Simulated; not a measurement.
# Rh4Y2, PBE: a self-consistent calculation at fixed positions

Program: an electronic-structure code (development build), plane waves with its own PAW datasets. The cell matches entry 1523667 of the Crystallography Open Database, at 1.005 times its volume per atom.

## Input

Lengths are in Å, energies in eV and positions fractional. Keys for the starting density, mixing and convergence are left out.

```yaml
crystal:
  lattice:
    - [0.0, 3.75542843, 3.75542843]
    - [3.75542843, 0.0, 3.75542843]
    - [3.75542843, 3.75542843, 0.0]
  atoms:
    - { symbol: Rh, position: [0.625, 0.625, 0.625] }
    - { symbol: Rh, position: [0.125, 0.625, 0.625] }
    - { symbol: Rh, position: [0.625, 0.625, 0.125] }
    - { symbol: Rh, position: [0.625, 0.125, 0.625] }
    - { symbol: "Y", position: [0.0, 0.0, 0.0] }
    - { symbol: "Y", position: [0.25, 0.25, 0.25] }
kpoints:
  mp_grid: { grid: [4, 4, 4], shift: [0.0, 0.0, 0.0] }
magnetization:
  spin_polarized: false
scf:
  occupations: { method: fermi_dirac, width: 0.0126 }
hamiltonian:
  pseudopotentials: { kind: paw }
  xc: pbe
basis:
  ecutwfc: 420
```

## Result

- Free energy: -33313.1696 eV per cell, -5552.1949 eV per atom (its zero depends on the PAW datasets)
- Energy extrapolated to zero smearing: -33313.1674 eV per cell
- Valence electrons: 90
- k-points at the start of the run: 8
- Spin: not polarised

Electrons near each atom are the smooth valence density's integral over a sphere (radii in Å: Rh 1.40, Y 1.40). The spheres may overlap, only waves up to 11 Å⁻¹ are summed, and the values aren't ionic charges.

| Atom | Electrons |
|---|---|
| Rh 1 | 16.39 |
| Rh 2 | 16.39 |
| Rh 3 | 16.39 |
| Rh 4 | 16.39 |
| Y 5 | 8.96 |
| Y 6 | 8.96 |

Long-wave Fourier components of the smooth valence density, as its integral over the cell times exp(-iG·r), in electrons:

| h k l | d, Å | Re | Im |
|---|---|---|---|
| 1 1 1 | 4.336 | -11.7 | -11.7 |
| 0 0 1 | 4.336 | -11.7 | 11.7 |
| 0 1 0 | 4.336 | -11.7 | 11.7 |
| 1 0 0 | 4.336 | -11.7 | 11.7 |
| 1 2 1 | 2.655 | 8.88 | 0.00 |
| 2 1 1 | 2.655 | 8.88 | 0.00 |
| 0 1 -1 | 2.655 | 8.88 | 0.00 |
| 1 0 -1 | 2.655 | 8.88 | 0.00 |
| 1 1 2 | 2.655 | 8.88 | 0.00 |
| 1 -1 0 | 2.655 | 8.88 | 0.00 |
| 0 2 1 | 2.265 | 14.8 | 14.8 |
| 1 2 2 | 2.265 | 14.8 | -14.8 |
| 2 0 1 | 2.265 | 14.8 | 14.8 |
| 2 1 2 | 2.265 | 14.8 | -14.8 |

This state isn't known to be the ground state.
